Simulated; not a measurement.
# Zr3Cd2, PBE: a self-consistent calculation at fixed positions

Program: an electronic-structure code (development build), plane waves with its own PAW datasets. The cell matches entry 2106134 of the Crystallography Open Database, at 1.019 times its volume per atom.

## Input

Lengths are in Å, energies in eV and positions fractional. Keys for the starting density, mixing and convergence are left out.

```yaml
crystal:
  lattice:
    - [7.91035, 0.0, 0.0]
    - [0.0, 6.561766, 0.0]
    - [0.0, 0.0, 5.333951]
  atoms:
    - { symbol: Zr, position: [0.5, 0.0, 0.0] }
    - { symbol: Cd, position: [0.5, 0.5, 0.5] }
    - { symbol: Zr, position: [0.0, 0.0, 0.5] }
    - { symbol: Cd, position: [0.5, 0.0, 0.5] }
    - { symbol: Zr, position: [0.0, 0.0, 0.0] }
kpoints:
  mp_grid: { grid: [3, 3, 4], shift: [0.5, 0.0, 0.0] }
magnetization:
  spin_polarized: false
scf:
  occupations: { method: gaussian, width: 0.0604 }
  lower_state_search: "off"
hamiltonian:
  pseudopotentials: { kind: paw }
  xc: pbe
basis:
  ecutwfc: 420
```

## Result

- Free energy: -29049.8700 eV per cell, -5809.9740 eV per atom (its zero depends on the PAW datasets)
- Energy extrapolated to zero smearing: -29049.8550 eV per cell
- Valence electrons: 76
- k-points at the start of the run: 12
- Spin: not polarised

Electrons near each atom are the smooth valence density's integral over a sphere (radii in Å: Zr 1.40, Cd 1.40). The spheres may overlap, only waves up to 11 Å⁻¹ are summed, and the values aren't ionic charges.

| Atom | Electrons |
|---|---|
| Zr 1 | 9.81 |
| Cd 2 | 18.53 |
| Zr 3 | 10.06 |
| Cd 4 | 18.85 |
| Zr 5 | 10.03 |

Long-wave Fourier components of the smooth valence density, as its integral over the cell times exp(-iG·r), in electrons:

| h k l | d, Å | Re | Im |
|---|---|---|---|
| 1 0 0 | 7.910 | -26.8 | 0.00 |
| 0 1 0 | 6.562 | 30.2 | 0.00 |
| 0 0 1 | 5.334 | -25.5 | 0.00 |
| 1 1 0 | 5.050 | 9.07 | 0.00 |
| 1 -1 0 | 5.050 | 9.07 | 0.00 |
| 1 0 1 | 4.423 | 24.7 | 0.00 |
| 1 0 -1 | 4.423 | 24.7 | 0.00 |
| 0 1 1 | 4.139 | 7.77 | 0.00 |
| 0 1 -1 | 4.139 | 7.77 | 0.00 |
| 2 0 0 | 3.955 | 53.8 | 0.00 |
| 1 1 1 | 3.667 | -7.07 | 0.00 |
| 1 1 -1 | 3.667 | -7.07 | 0.00 |
| 1 -1 1 | 3.667 | -7.07 | 0.00 |
| 1 -1 -1 | 3.667 | -7.07 | 0.00 |

This state isn't known to be the ground state.
